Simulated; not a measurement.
# S4Nb2Na2, PBE: a self-consistent calculation at fixed positions

Program: an electronic-structure code (development build), plane waves with its own PAW datasets. The cell is strained, with displaced atoms. It was generated, and needn't be a real material.

## Input

Lengths are in Å, energies in eV and positions fractional. Keys for the starting density, mixing and convergence are left out.

```yaml
crystal:
  lattice:
    - [1.673147, 2.92254, 0.004827]
    - [-1.694828, 2.935058, 0.053667]
    - [-0.210681, 0.14568, 14.647808]
  atoms:
    - { symbol: S, position: [0.385512, 0.290648, 0.14005] }
    - { symbol: S, position: [0.641964, 0.69628, 0.650313] }
    - { symbol: S, position: [0.32225, 0.36248, 0.367532] }
    - { symbol: S, position: [0.645485, 0.662025, 0.856344] }
    - { symbol: Nb, position: [0.935108, 0.034296, 0.250046] }
    - { symbol: Nb, position: [0.982545, 0.024622, 0.734649] }
    - { symbol: Na, position: [0.038623, 0.944538, 0.9966] }
    - { symbol: Na, position: [0.975797, 0.012037, 0.503769] }
kpoints:
  mp_grid: { grid: [6, 6, 2], shift: [0.5, 0.0, 0.5] }
magnetization:
  spin_polarized: false
scf:
  occupations: { method: fermi_dirac }
  lower_state_search: "off"
hamiltonian:
  pseudopotentials: { kind: paw }
  xc: pbe
basis:
  ecutwfc: 420
```

## Result

- Free energy: -15693.7589 eV per cell, -1961.7199 eV per atom (its zero depends on the PAW datasets)
- Energy extrapolated to zero smearing: -15693.7483 eV per cell
- Valence electrons: 68
- k-points at the start of the run: 36
- Spin: not polarised

Electrons near each atom are the smooth valence density's integral over a sphere (radii in Å: S 1.32, Nb 1.40, Na 1.40). The spheres may overlap, only waves up to 11 Å⁻¹ are summed, and the values aren't ionic charges.

| Atom | Electrons |
|---|---|
| S 1 | 5.55 |
| S 2 | 5.85 |
| S 3 | 5.43 |
| S 4 | 5.37 |
| Nb 5 | 11.38 |
| Nb 6 | 11.67 |
| Na 7 | 8.33 |
| Na 8 | 8.35 |

Long-wave Fourier components of the smooth valence density, as the integral over the cell of the density times exp(-iG·r), in electrons:

| h k l | d, Å | Re | Im |
|---|---|---|---|
| 0 0 1 | 14.641 | -1.23 | 0.83 |
| 0 0 2 | 7.321 | -10.4 | -2.00 |
| 0 0 3 | 4.880 | 2.67 | -0.16 |
| 0 0 4 | 3.660 | 17.2 | 4.18 |
| 1 1 0 | 2.928 | 21.8 | 2.19 |
| 0 0 5 | 2.928 | -3.06 | 0.26 |
| 0 1 0 | 2.928 | 21.3 | -0.46 |
| 1 0 0 | 2.910 | 19.2 | 2.78 |
| 0 1 1 | 2.890 | -7.84 | 2.83 |
| 1 1 1 | 2.882 | 7.89 | 0.18 |
| 1 0 -1 | 2.862 | 2.78 | -2.75 |
| 1 1 -1 | 2.861 | -8.68 | -0.30 |
| 0 1 -1 | 2.852 | 6.34 | 2.13 |
| 1 0 1 | 2.846 | -5.15 | -1.49 |

This state isn't known to be the ground state.
